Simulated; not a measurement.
# Ta2Al2O7, a composed functional: a self-consistent calculation at fixed positions

Program: an electronic-structure code (development build), plane waves with its own PAW datasets. The cell is a crystal's, with a point defect. It was generated, and needn't be a real material.

## Input

Lengths are in Å, energies in eV and positions fractional. Keys for the starting density, mixing and convergence are left out.

```yaml
crystal:
  lattice:
    - [0.056736, 3.677863, -0.023492]
    - [5.848892, -1.747764, 0.043804]
    - [1.870936, 0.067739, -6.374863]
  atoms:
    - { symbol: Ta, position: [0.082647, 0.227226, 0.788796] }
    - { symbol: Ta, position: [0.907777, 0.778116, 0.226487] }
    - { symbol: Al, position: [0.22824, 0.37833, 0.182827] }
    - { symbol: Al, position: [0.798434, 0.591755, 0.819546] }
    - { symbol: O, position: [0.161381, 0.303394, 0.494371] }
    - { symbol: O, position: [0.867388, 0.716971, 0.525504] }
    - { symbol: O, position: [0.239086, 0.532228, 0.834409] }
    - { symbol: O, position: [0.735381, 0.472413, 0.13108] }
    - { symbol: O, position: [0.090342, 0.119265, 0.136718] }
    - { symbol: O, position: [0.9325, 0.884188, 0.905917] }
    - { symbol: O, position: [0.378681, 0.731151, 0.209563] }
kpoints:
  mp_grid: { grid: [5, 3, 3], shift: [0.0, 0.0, 0.0] }
magnetization:
  spin_polarized: false
scf:
  occupations: { method: tetrahedron }
  lower_state_search: "off"
hamiltonian:
  pseudopotentials: { kind: paw }
  xc:
    exchange: { pbe: { weight: 1.0, kappa: 1.123, mu: 0.1514 } }
    correlation: pbesol
basis:
  ecutwfc: 420
```

## Result

- Free energy: -24719.8260 eV per cell, -2247.2569 eV per atom (its zero depends on the PAW datasets)
- Valence electrons: 74
- k-points at the start of the run: 23
- Spin: not polarised

Electrons near each atom are the smooth valence density's integral over a sphere (radii in Å: Ta 1.40, Al 1.40, O 0.95). The spheres may overlap, only waves up to 11 Å⁻¹ are summed, and the values aren't ionic charges.

| Atom | Electrons |
|---|---|
| Ta 1 | 11.74 |
| Ta 2 | 12.34 |
| Al 3 | 3.95 |
| Al 4 | 3.57 |
| O 5 | 5.69 |
| O 6 | 5.72 |
| O 7 | 5.92 |
| O 8 | 5.88 |
| O 9 | 5.93 |
| O 10 | 5.84 |
| O 11 | 5.95 |

Long-wave Fourier components of the smooth valence density, as its integral over the cell times exp(-iG·r), in electrons:

| h k l | d, Å | Re | Im |
|---|---|---|---|
| 0 0 1 | 6.385 | 11.0 | -5.23 |
| 0 1 0 | 5.647 | -5.84 | 5.38 |
| 0 1 1 | 4.964 | 16.7 | -0.81 |
| 0 1 -1 | 3.748 | -10.3 | 1.99 |
| 1 0 0 | 3.523 | 24.0 | -4.09 |
| 1 -1 0 | 3.469 | 20.9 | 3.14 |
| 1 0 1 | 3.221 | 8.60 | 4.09 |
| 0 0 2 | 3.192 | -9.76 | -3.01 |
| 0 1 2 | 3.180 | 1.09 | -2.14 |
| 1 -1 -1 | 3.146 | 11.9 | -0.41 |
| 1 0 -1 | 2.964 | -4.57 | -3.35 |
| 1 -1 1 | 2.959 | -8.93 | 0.43 |
| 0 2 1 | 2.895 | 10.0 | 3.82 |
| 0 2 0 | 2.824 | -14.2 | 0.18 |

This state isn't known to be the ground state.
